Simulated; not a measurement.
# Si4Dy2Al4, PBE: a self-consistent calculation at fixed positions

Program: an electronic-structure code (development build), plane waves with its own PAW datasets. The cell is strained, with displaced atoms. It was generated, and needn't be a real material.

## Input

Lengths are in Å, energies in eV and positions fractional. Keys for the starting density, mixing and convergence are left out.

```yaml
crystal:
  lattice:
    - [6.310557, 3.805657, 0.084481]
    - [-2.053605, 3.719203, 0.001655]
    - [4.247084, 0.083757, 6.424671]
  atoms:
    - { symbol: Si, position: [0.013198, 0.67632, 0.283838] }
    - { symbol: Si, position: [0.506287, 0.110323, 0.263199] }
    - { symbol: Si, position: [0.451464, 0.838983, 0.742546] }
    - { symbol: Si, position: [0.963468, 0.334057, 0.741688] }
    - { symbol: Dy, position: [0.993209, 0.016174, 0.026588] }
    - { symbol: Dy, position: [0.508428, 0.436474, 0.983916] }
    - { symbol: Al, position: [0.369179, 0.310839, 0.637885] }
    - { symbol: Al, position: [0.819246, 0.845937, 0.677986] }
    - { symbol: Al, position: [0.133705, 0.228023, 0.36261] }
    - { symbol: Al, position: [0.653347, 0.67767, 0.359154] }
kpoints:
  mp_grid: { grid: [3, 5, 3], shift: [0.5, 0.0, 0.0] }
magnetization:
  spin_polarized: false
scf:
  occupations: { method: fermi_dirac }
  lower_state_search: "off"
hamiltonian:
  pseudopotentials: { kind: paw }
  xc: pbe
basis:
  ecutwfc: 420
```

## Result

- Free energy: -25899.7626 eV per cell, -2589.9763 eV per atom (its zero depends on the PAW datasets)
- Energy extrapolated to zero smearing: -25898.9598 eV per cell
- Valence electrons: 68
- k-points at the start of the run: 23
- Spin: not polarised

Electrons near each atom are the smooth valence density's integral over a sphere (radii in Å: Si 1.40, Dy 1.40, Al 1.40). The spheres may overlap, only waves up to 11 Å⁻¹ are summed, and the values aren't ionic charges.

| Atom | Electrons |
|---|---|
| Si 1 | 3.57 |
| Si 2 | 3.48 |
| Si 3 | 3.60 |
| Si 4 | 3.47 |
| Dy 5 | 17.93 |
| Dy 6 | 17.97 |
| Al 7 | 2.23 |
| Al 8 | 2.24 |
| Al 9 | 2.28 |
| Al 10 | 2.21 |

Long-wave Fourier components of the smooth valence density, as its integral over the cell times exp(-iG·r), in electrons:

| h k l | d, Å | Re | Im |
|---|---|---|---|
| 1 0 1 | 6.443 | -0.46 | -3.21 |
| 0 0 1 | 6.382 | 28.8 | -0.81 |
| 1 0 0 | 6.314 | -0.27 | 1.87 |
| 0 1 0 | 4.029 | 1.71 | -7.16 |
| 0 1 -1 | 4.028 | 0.48 | -3.31 |
| 1 1 0 | 3.740 | 23.0 | 3.59 |
| 1 0 2 | 3.722 | -0.51 | -5.80 |
| 2 0 1 | 3.681 | 23.5 | -1.78 |
| 1 0 -1 | 3.647 | -0.06 | 5.45 |
| 1 -1 1 | 3.619 | 21.7 | -5.34 |
| 1 1 1 | 3.244 | 29.1 | 3.53 |
| 2 0 2 | 3.222 | 24.0 | -2.67 |
| 1 1 -1 | 3.210 | 24.1 | 3.67 |
| 0 0 2 | 3.191 | 19.6 | -1.05 |

This state isn't known to be the ground state.
